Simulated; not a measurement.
# Cu4Lu2, r2SCAN with spin-orbit coupling: a self-consistent calculation at fixed positions

Program: an electronic-structure code (development build), plane waves with its own PAW datasets. The cell is a known structure type with other elements put in, at an estimated volume. It was generated, and needn't be a real material.

## Input

Lengths are in Å, energies in eV and positions fractional. Keys for the starting density, mixing and convergence are left out.

```yaml
crystal:
  lattice:
    - [-2.107027, 3.35317, 3.586227]
    - [4.214055, 0.0, 0.0]
    - [2.107027, 3.35317, -3.586227]
  atoms:
    - { symbol: Cu, position: [0.2158, 0.1648, 0.8862] }
    - { symbol: Cu, position: [0.6138, 0.1648, 0.2842] }
    - { symbol: Cu, position: [0.7842, 0.8352, 0.1138] }
    - { symbol: Cu, position: [0.3862, 0.8352, 0.7158] }
    - { symbol: Lu, position: [0.7877, 0.5377, 0.7123] }
    - { symbol: Lu, position: [0.2123, 0.4623, 0.2877] }
kpoints:
  mp_grid: { grid: [4, 5, 4], shift: [0.5, 0.0, 0.5] }
magnetization:
  noncollinear: true
  spin_orbit: true
scf:
  occupations: { method: gaussian, width: 0.0268 }
hamiltonian:
  pseudopotentials: { kind: paw_fr }
  xc: r2scan
basis:
  ecutwfc: 500
```

## Result

- Free energy: -55957.5935 eV per cell, -9326.2656 eV per atom (its zero depends on the PAW datasets)
- Energy extrapolated to zero smearing: -55957.5927 eV per cell
- Valence electrons: 126
- k-points at the start of the run: 26
- Spin: spinor wavefunctions, with every site's spin moment under 0.01 μB

Electrons near each atom are the smooth valence density's integral over a sphere (radii in Å: Cu 1.40, Lu 1.40). The spheres may overlap, only waves up to 11 Å⁻¹ are summed, and the values aren't ionic charges.

| Atom | Electrons |
|---|---|
| Cu 1 | 18.73 |
| Cu 2 | 18.73 |
| Cu 3 | 18.73 |
| Cu 4 | 18.73 |
| Lu 5 | 22.75 |
| Lu 6 | 22.75 |

Long-wave Fourier components of the smooth valence density, as its integral over the cell times exp(-iG·r), in electrons:

| h k l | d, Å | Re | Im |
|---|---|---|---|
| 0 0 1 | 4.899 | 8.56 | 0.00 |
| 1 0 0 | 4.899 | -8.56 | 0.00 |
| 1 -1 -1 | 3.633 | -4.69 | 0.00 |
| 0 1 0 | 3.633 | -4.69 | 0.00 |
| 1 0 -1 | 3.586 | 3.47 | 0.00 |
| 1 0 1 | 3.353 | 12.7 | 0.00 |
| 1 -1 -2 | 2.529 | 28.7 | 0.00 |
| 2 -1 -1 | 2.529 | -28.7 | 0.00 |
| 0 1 -1 | 2.529 | 28.7 | 0.00 |
| 1 1 0 | 2.529 | -28.7 | 0.00 |
| 2 -1 0 | 2.464 | 50.8 | 0.00 |
| 0 1 2 | 2.464 | 50.8 | 0.00 |
| 1 1 1 | 2.464 | 50.8 | 0.00 |
| 1 -1 1 | 2.464 | 50.8 | 0.00 |

This state isn't known to be the ground state.
